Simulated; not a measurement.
# V2Te2, r2SCAN +U: a self-consistent calculation at fixed positions

Program: an electronic-structure code (development build), plane waves with its own PAW datasets. The cell is a known structure type with other elements put in, at an estimated volume. It was generated, and needn't be a real material.

## Input

Lengths are in Å, energies in eV and positions fractional. Keys for the starting density, mixing and convergence are left out.

```yaml
crystal:
  lattice:
    - [5.71754761, 2.85877381, 2.85877381]
    - [2.85877381, 5.71754761, 2.85877381]
    - [2.85877381, 2.85877381, 5.71754761]
  atoms:
    - { symbol: V, position: [0.0, 0.0, 0.0], spin: 3.0 }
    - { symbol: V, position: [0.5, 0.5, 0.5], spin: -3.0 }
    - { symbol: Te, position: [0.25, 0.25, 0.25] }
    - { symbol: Te, position: [0.75, 0.75, 0.75] }
kpoints:
  mp_grid: { grid: [5, 5, 5], shift: [0.0, 0.0, 0.0] }
magnetization:
  spin_polarized: true
scf:
  occupations: { method: fermi_dirac }
hamiltonian:
  pseudopotentials: { kind: paw }
  xc: r2scan
  hubbard:
    projectors: all-electron-ortho-atomic
    sites: [{ species: V, l: d, u_eff: 4.86 }]
basis:
  ecutwfc: 500
```

## Result

- Free energy: -19822.4767 eV per cell, -4955.6192 eV per atom (its zero depends on the PAW datasets)
- Energy extrapolated to zero smearing: -19822.4767 eV per cell
- Valence electrons: 58
- k-points at the start of the run: 19
- Spin: collinear
- Total spin moment of the cell: about 0.0 μB

Electrons near each atom are the smooth valence density's integral over a sphere (radii in Å: V 1.40, Te 1.40). The spheres may overlap, only waves up to 11 Å⁻¹ are summed, and the values aren't ionic charges. The spin moments are the program's own, from other spheres that don't overlap.

| Atom | Electrons | Spin moment, μB |
|---|---|---|
| V 1 | 11.77 | 2.78 |
| V 2 | 11.77 | -2.78 |
| Te 3 | 14.40 | 0.00 |
| Te 4 | 14.40 | 0.00 |

Long-wave Fourier components of the smooth valence density, as the integral over the cell of the density times exp(-iG·r), in electrons:

| h k l | d, Å | Re | Im |
|---|---|---|---|
| 2 2 2 | 3.301 | -2.76 | 0.00 |
| 0 1 1 | 3.301 | -2.79 | 0.00 |
| 1 0 1 | 3.301 | -2.79 | 0.00 |
| 1 1 0 | 3.301 | -2.79 | 0.00 |
| 2 1 1 | 2.859 | 34.1 | 0.00 |
| 1 2 1 | 2.859 | 34.1 | 0.00 |
| 1 1 2 | 2.859 | 34.1 | 0.00 |
| 2 3 3 | 2.022 | 23.9 | 0.00 |
| 3 3 2 | 2.022 | 23.9 | 0.00 |
| 3 2 3 | 2.022 | 23.9 | 0.00 |
| 0 1 -1 | 2.022 | 23.8 | 0.00 |
| 1 0 -1 | 2.022 | 23.8 | 0.00 |
| 1 -1 0 | 2.022 | 23.8 | 0.00 |
| 4 3 3 | 1.724 | 0.09 | 0.00 |

This state isn't known to be the ground state.
